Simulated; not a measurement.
# SnHfPt, a composed functional: a self-consistent calculation at fixed positions

Program: an electronic-structure code (development build), plane waves with its own PAW datasets. The cell is a known structure type with other elements put in, then strained and with its atoms displaced. It was generated, and needn't be a real material.

## Input

Lengths are in Å, energies in eV and positions fractional. Keys for the starting density, mixing and convergence are left out.

```yaml
crystal:
  lattice:
    - [-0.043747, 3.017983, 3.073474]
    - [3.01991, -0.056626, 3.086353]
    - [3.071364, 3.082316, -0.10808]
  atoms:
    - { symbol: Sn, position: [0.511465, 0.536118, 0.56358] }
    - { symbol: Hf, position: [0.98267, 0.922833, 0.03274] }
    - { symbol: Pt, position: [0.284509, 0.188328, 0.265998] }
kpoints:
  mp_grid: { grid: [3, 3, 3], shift: [0, 0, 0] }
magnetization:
  spin_polarized: false
scf:
  occupations: { method: fermi_dirac }
hamiltonian:
  pseudopotentials: { kind: paw }
  xc:
    exchange: pbe
    correlation: pbe
    exx: { coeff: 0.362, omega: 0.282 }
basis:
  ecutwfc: 420
```

## Result

The hybrid ran on the mesh above. Its free energy and density were then corrected to a 5×5×5 mesh, by adding the change that a PBE run showed between the two meshes.

- Free energy: -34279.7416 eV per cell, -11426.5805 eV per atom (its zero depends on the PAW datasets)
- Valence electrons: 58
- k-points at the start of the run: 14
- Spin: not polarised

Electrons near each atom are the smooth valence density's integral over a sphere (radii in Å: Sn 1.40, Hf 1.40, Pt 1.40). The spheres may overlap, only waves up to 11 Å⁻¹ are summed, and the values aren't ionic charges.

| Atom | Electrons |
|---|---|
| Sn 1 | 12.76 |
| Hf 2 | 24.18 |
| Pt 3 | 17.61 |

Long-wave Fourier components of the smooth valence density, as the integral over the cell of the density times exp(-iG·r), in electrons:

| h k l | d, Å | Re | Im |
|---|---|---|---|
| 0 0 1 | 3.656 | 9.00 | -13.0 |
| 0 1 0 | 3.577 | 12.6 | -0.57 |
| 1 0 0 | 3.558 | 7.01 | -9.48 |
| 1 1 1 | 3.492 | 9.67 | 25.5 |
| 1 1 0 | 3.131 | 11.7 | 5.58 |
| 1 0 1 | 3.077 | 14.4 | -2.00 |
| 0 1 1 | 3.066 | 13.0 | -3.17 |
| 0 1 -1 | 2.239 | 23.1 | 13.3 |
| 1 0 -1 | 2.225 | 26.0 | 5.21 |
| 1 1 2 | 2.174 | 23.0 | -2.96 |
| 1 -1 0 | 2.170 | 23.9 | -8.09 |
| 1 2 1 | 2.158 | 18.3 | 8.68 |
| 2 1 1 | 2.153 | 22.7 | 1.21 |
| 1 1 -1 | 1.919 | 4.73 | 2.19 |

This state isn't known to be the ground state.
